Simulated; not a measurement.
# ErN, PBE +U with spin-orbit coupling: a self-consistent calculation at fixed positions

Program: an electronic-structure code (development build), plane waves with its own PAW datasets. The cell is a crystal's, with a point defect. It was generated, and needn't be a real material.

## Input

Lengths are in Å, energies in eV and positions fractional. Keys for the starting density, mixing and convergence are left out.

```yaml
crystal:
  lattice:
    - [0.004061, 2.486536, 2.484183]
    - [2.413731, 0.107608, 2.380636]
    - [2.545089, 2.514346, -0.023749]
  atoms:
    - { symbol: Er, position: [0.953363, 0.913739, 0.186165], spin: 3, spin_axis: [0.71137, 0.70278, -0.00664] }
    - { symbol: "N", position: [0.488139, 0.531227, 0.47662] }
kpoints:
  mp_grid: { grid: [6, 7, 6], shift: [0.0, 0.5, 0.5] }
magnetization:
  noncollinear: true
  spin_orbit: true
scf:
  occupations: { method: fermi_dirac, width: 0.1324 }
hamiltonian:
  pseudopotentials: { kind: paw_fr }
  xc: pbe
  hubbard:
    projectors: all-electron-ortho-atomic
    sites: [{ species: Er, l: f, u_eff: 5.64 }]
basis:
  ecutwfc: 420
```

## Result

- Free energy: -12487.3837 eV per cell, -6243.6918 eV per atom (its zero depends on the PAW datasets)
- Energy extrapolated to zero smearing: -12487.3837 eV per cell
- Valence electrons: 27
- k-points at the start of the run: 252
- Spin: spinor wavefunctions
- Total spin moment of the cell: about (1.3, 1.7, -1.6) μB

Electrons near each atom are the smooth valence density's integral over a sphere (radii in Å: Er 1.40, N 1.02). The spheres may overlap, only waves up to 11 Å⁻¹ are summed, and the values aren't ionic charges. The spin moments are the program's own, under a smooth weight round each atom that overlaps its neighbours', so an atom can show some of a neighbour's spin and they needn't add up to the total.

| Atom | Electrons | Spin moment (x, y, z), μB |
|---|---|---|
| Er 1 | 20.25 | 1.26, 1.62, -1.59 |
| N 2 | 4.94 | 0.06, 0.07, -0.07 |

Eigenvalues of the Hubbard occupation matrices (spin and orbital together):

- Er 1 4f: 0.01 0.01 0.01 0.99 1.00 1.00 1.00 1.00 1.00 1.00 1.00 1.00 1.00 1.00

Long-wave Fourier components of the smooth valence density, as its integral over the cell times exp(-iG·r), in electrons:

| h k l | d, Å | Re | Im |
|---|---|---|---|
| 0 0 1 | 2.903 | 2.10 | -13.5 |
| 1 1 1 | 2.868 | 9.80 | -4.68 |
| 1 0 0 | 2.862 | 9.96 | 3.78 |
| 0 1 0 | 2.704 | 8.36 | 7.54 |
| 0 1 1 | 2.472 | 13.0 | -7.46 |
| 1 0 1 | 2.443 | 10.7 | -8.80 |
| 1 1 0 | 2.441 | 11.1 | 8.76 |
| 1 1 2 | 1.789 | 2.19 | -8.42 |
| 1 0 -1 | 1.785 | 2.57 | 8.53 |
| 2 1 1 | 1.757 | 9.99 | -0.19 |
| 0 1 -1 | 1.697 | 0.23 | 7.51 |
| 1 2 1 | 1.692 | 9.25 | 1.41 |
| 1 -1 0 | 1.691 | 9.11 | -1.58 |
| 0 1 2 | 1.529 | -2.57 | -6.81 |

This state isn't known to be the ground state. An open f shell has many self-consistent states, and a run often ends in a higher one.
